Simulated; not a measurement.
# V2Cl2O2, PBE: a self-consistent calculation at fixed positions

Program: an electronic-structure code (development build), plane waves with its own PAW datasets. The cell is strained, with displaced atoms. It was generated, and needn't be a real material.

## Input

Lengths are in Å, energies in eV and positions fractional. Keys for the starting density, mixing and convergence are left out.

```yaml
crystal:
  lattice:
    - [3.675407, -0.001453, 0.058351]
    - [-0.001269, 3.197307, 0.034251]
    - [0.122104, 0.082098, 7.704879]
  atoms:
    - { symbol: V, position: [0.983485, 0.480447, 0.132342] }
    - { symbol: V, position: [0.509574, 0.007386, 0.888781] }
    - { symbol: Cl, position: [0.988963, 0.036067, 0.318415] }
    - { symbol: Cl, position: [0.492433, 0.520855, 0.676433] }
    - { symbol: O, position: [0.986316, 0.949317, 0.959683] }
    - { symbol: O, position: [0.501018, 0.498406, 0.028611] }
kpoints:
  mp_grid: { grid: [5, 6, 3], shift: [0.0, 0.0, 0.0] }
magnetization:
  spin_polarized: false
scf:
  occupations: { method: fermi_dirac }
  lower_state_search: "off"
hamiltonian:
  pseudopotentials: { kind: paw }
  xc: pbe
basis:
  ecutwfc: 420
```

## Result

- Free energy: -9122.2288 eV per cell, -1520.3715 eV per atom (its zero depends on the PAW datasets)
- Energy extrapolated to zero smearing: -9122.0944 eV per cell
- Valence electrons: 52
- k-points at the start of the run: 46
- Spin: not polarised

Electrons near each atom are the smooth valence density's integral over a sphere (radii in Å: V 1.40, Cl 1.28, O 0.95). The spheres may overlap, only waves up to 11 Å⁻¹ are summed, and the values aren't ionic charges.

| Atom | Electrons |
|---|---|
| V 1 | 13.12 |
| V 2 | 13.24 |
| Cl 3 | 6.50 |
| Cl 4 | 6.33 |
| O 5 | 5.80 |
| O 6 | 5.82 |

Long-wave Fourier components of the smooth valence density, as its integral over the cell times exp(-iG·r), in electrons:

| h k l | d, Å | Re | Im |
|---|---|---|---|
| 0 0 1 | 7.701 | 22.9 | -0.79 |
| 0 0 2 | 3.850 | 4.07 | 0.32 |
| 1 0 0 | 3.674 | 0.02 | 2.09 |
| 1 0 1 | 3.358 | -0.10 | -16.1 |
| 1 0 -1 | 3.276 | -1.42 | 18.6 |
| 0 1 0 | 3.197 | -0.30 | -0.42 |
| 0 1 1 | 2.975 | -1.38 | 7.49 |
| 0 1 -1 | 2.930 | 2.60 | -6.57 |
| 1 0 2 | 2.701 | -2.58 | -6.88 |
| 1 0 -2 | 2.617 | -2.34 | 7.41 |
| 0 0 3 | 2.567 | 2.00 | 2.91 |
| 0 1 2 | 2.486 | 0.91 | 22.3 |
| 0 1 -2 | 2.434 | 1.85 | -19.4 |
| 1 -1 0 | 2.413 | -1.91 | 0.44 |

This state isn't known to be the ground state.
